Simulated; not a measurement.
# PdSr2O3, r2SCAN: a self-consistent calculation at fixed positions

Program: an electronic-structure code (development build), plane waves with its own PAW datasets. The cell is strained, with displaced atoms. It was generated, and needn't be a real material.

## Input

Lengths are in Å, energies in eV and positions fractional. Keys for the starting density, mixing and convergence are left out.

```yaml
crystal:
  lattice:
    - [0.023476, 3.970102, -0.039751]
    - [3.539468, 0.020835, 0.004247]
    - [1.773756, 2.059561, -6.400006]
  atoms:
    - { symbol: Pd, position: [0.498271, 0.992394, 0.985428] }
    - { symbol: Sr, position: [0.154069, 0.63887, 0.706904] }
    - { symbol: Sr, position: [0.895095, 0.377909, 0.284297] }
    - { symbol: O, position: [0.349588, 0.803425, 0.331957] }
    - { symbol: O, position: [0.680124, 0.190397, 0.706369] }
    - { symbol: O, position: [0.071398, 0.97211, 0.021439] }
kpoints:
  mp_grid: { grid: [5, 5, 3], shift: [0.0, 0.5, 0.0] }
magnetization:
  spin_polarized: false
scf:
  occupations: { method: fermi_dirac }
  lower_state_search: "off"
hamiltonian:
  pseudopotentials: { kind: paw }
  xc: r2scan
basis:
  ecutwfc: 500
```

## Result

- Free energy: -15804.8922 eV per cell, -2634.1487 eV per atom (its zero depends on the PAW datasets)
- Energy extrapolated to zero smearing: -15804.8919 eV per cell
- Valence electrons: 56
- k-points at the start of the run: 38
- Spin: not polarised

Electrons near each atom are the smooth valence density's integral over a sphere (radii in Å: Pd 1.40, Sr 1.40, O 0.95). The spheres may overlap, only waves up to 11 Å⁻¹ are summed, and the values aren't ionic charges.

| Atom | Electrons |
|---|---|
| Pd 1 | 18.65 |
| Sr 2 | 8.14 |
| Sr 3 | 8.15 |
| O 4 | 5.65 |
| O 5 | 5.79 |
| O 6 | 6.01 |

Long-wave Fourier components of the smooth valence density, as the integral over the cell of the density times exp(-iG·r), in electrons:

| h k l | d, Å | Re | Im |
|---|---|---|---|
| 0 0 1 | 6.381 | 13.4 | 1.05 |
| 1 0 1 | 3.812 | -8.88 | -3.64 |
| 1 0 0 | 3.769 | -6.07 | -3.10 |
| 0 1 0 | 3.413 | 13.4 | 1.96 |
| 0 1 1 | 3.408 | 18.6 | 1.33 |
| 0 0 2 | 3.191 | 1.09 | 2.11 |
| 1 0 2 | 2.932 | -8.11 | -7.17 |
| 1 0 -1 | 2.874 | -5.77 | 1.21 |
| 0 1 -1 | 2.724 | 13.4 | -0.90 |
| 0 1 2 | 2.717 | 14.6 | 3.73 |
| 1 1 1 | 2.657 | -22.0 | -0.26 |
| 1 -1 0 | 2.626 | -22.7 | -0.30 |
| 1 1 2 | 2.463 | -2.26 | -5.00 |
| 1 1 0 | 2.443 | -0.44 | -2.02 |

This state isn't known to be the ground state.
